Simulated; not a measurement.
# I2O6Pb2, PBE: a self-consistent calculation at fixed positions

Program: an electronic-structure code (development build), plane waves with its own PAW datasets. The cell is a known structure type with other elements put in, then strained and with its atoms displaced. It was generated, and needn't be a real material.

## Input

Lengths are in Å, energies in eV and positions fractional. Keys for the starting density, mixing and convergence are left out.

```yaml
crystal:
  lattice:
    - [5.444917, -0.072087, 0.03295]
    - [2.805531, -6.486503, 0.058839]
    - [-0.032187, 0.03591, -5.468019]
  atoms:
    - { symbol: I, position: [0.746894, 0.514756, 0.755709] }
    - { symbol: I, position: [0.256665, 0.493553, 0.251598] }
    - { symbol: O, position: [0.247434, 0.998773, 0.99898] }
    - { symbol: O, position: [0.751684, 0.002573, 0.498926] }
    - { symbol: O, position: [0.757776, 0.998839, 0.995872] }
    - { symbol: O, position: [0.241793, 0.994964, 0.507129] }
    - { symbol: O, position: [0.400575, 0.194927, 0.750349] }
    - { symbol: O, position: [0.59402, 0.816216, 0.252646] }
    - { symbol: Pb, position: [0.079494, 0.850226, 0.747805] }
    - { symbol: Pb, position: [0.932003, 0.141679, 0.244329] }
kpoints:
  mp_grid: { grid: [4, 3, 4], shift: [0.5, 0.0, 0.0] }
magnetization:
  spin_polarized: false
scf:
  occupations: { method: fermi_dirac }
  lower_state_search: "off"
hamiltonian:
  pseudopotentials: { kind: paw }
  xc: pbe
total_charge: 2
basis:
  ecutwfc: 420
```

## Result

- Free energy: -42232.8264 eV per cell, -4223.2826 eV per atom (its zero depends on the PAW datasets)
- Energy extrapolated to zero smearing: -42232.5679 eV per cell
- Valence electrons: 96
- k-points at the start of the run: 24
- Spin: not polarised

Electrons near each atom are the smooth valence density's integral over a sphere (radii in Å: I 1.40, O 0.95, Pb 1.40). The spheres may overlap, only waves up to 11 Å⁻¹ are summed, and the values aren't ionic charges.

| Atom | Electrons |
|---|---|
| I 1 | 14.69 |
| I 2 | 14.69 |
| O 3 | 5.41 |
| O 4 | 5.36 |
| O 5 | 5.40 |
| O 6 | 5.41 |
| O 7 | 5.00 |
| O 8 | 5.00 |
| Pb 9 | 12.06 |
| Pb 10 | 12.04 |

Long-wave Fourier components of the smooth valence density, as its integral over the cell times exp(-iG·r), in electrons:

| h k l | d, Å | Re | Im |
|---|---|---|---|
| 0 1 0 | 6.448 | 11.5 | 1.16 |
| 0 0 1 | 5.467 | 0.54 | 0.40 |
| 1 1 0 | 5.062 | 10.2 | 0.01 |
| 1 0 0 | 4.969 | 9.96 | -0.83 |
| 0 1 -1 | 4.197 | 7.44 | -0.12 |
| 0 1 1 | 4.144 | -7.73 | -0.70 |
| 1 1 -1 | 3.744 | -10.6 | -0.02 |
| 1 0 -1 | 3.688 | 10.0 | 0.58 |
| 1 1 1 | 3.685 | 10.4 | -1.36 |
| 1 0 1 | 3.667 | -9.51 | 0.77 |
| 1 2 0 | 3.417 | 8.49 | -0.17 |
| 1 -1 0 | 3.332 | 7.62 | -0.10 |
| 0 2 0 | 3.224 | 28.6 | -0.59 |
| 1 2 -1 | 2.921 | 41.1 | -1.30 |

This state isn't known to be the ground state.
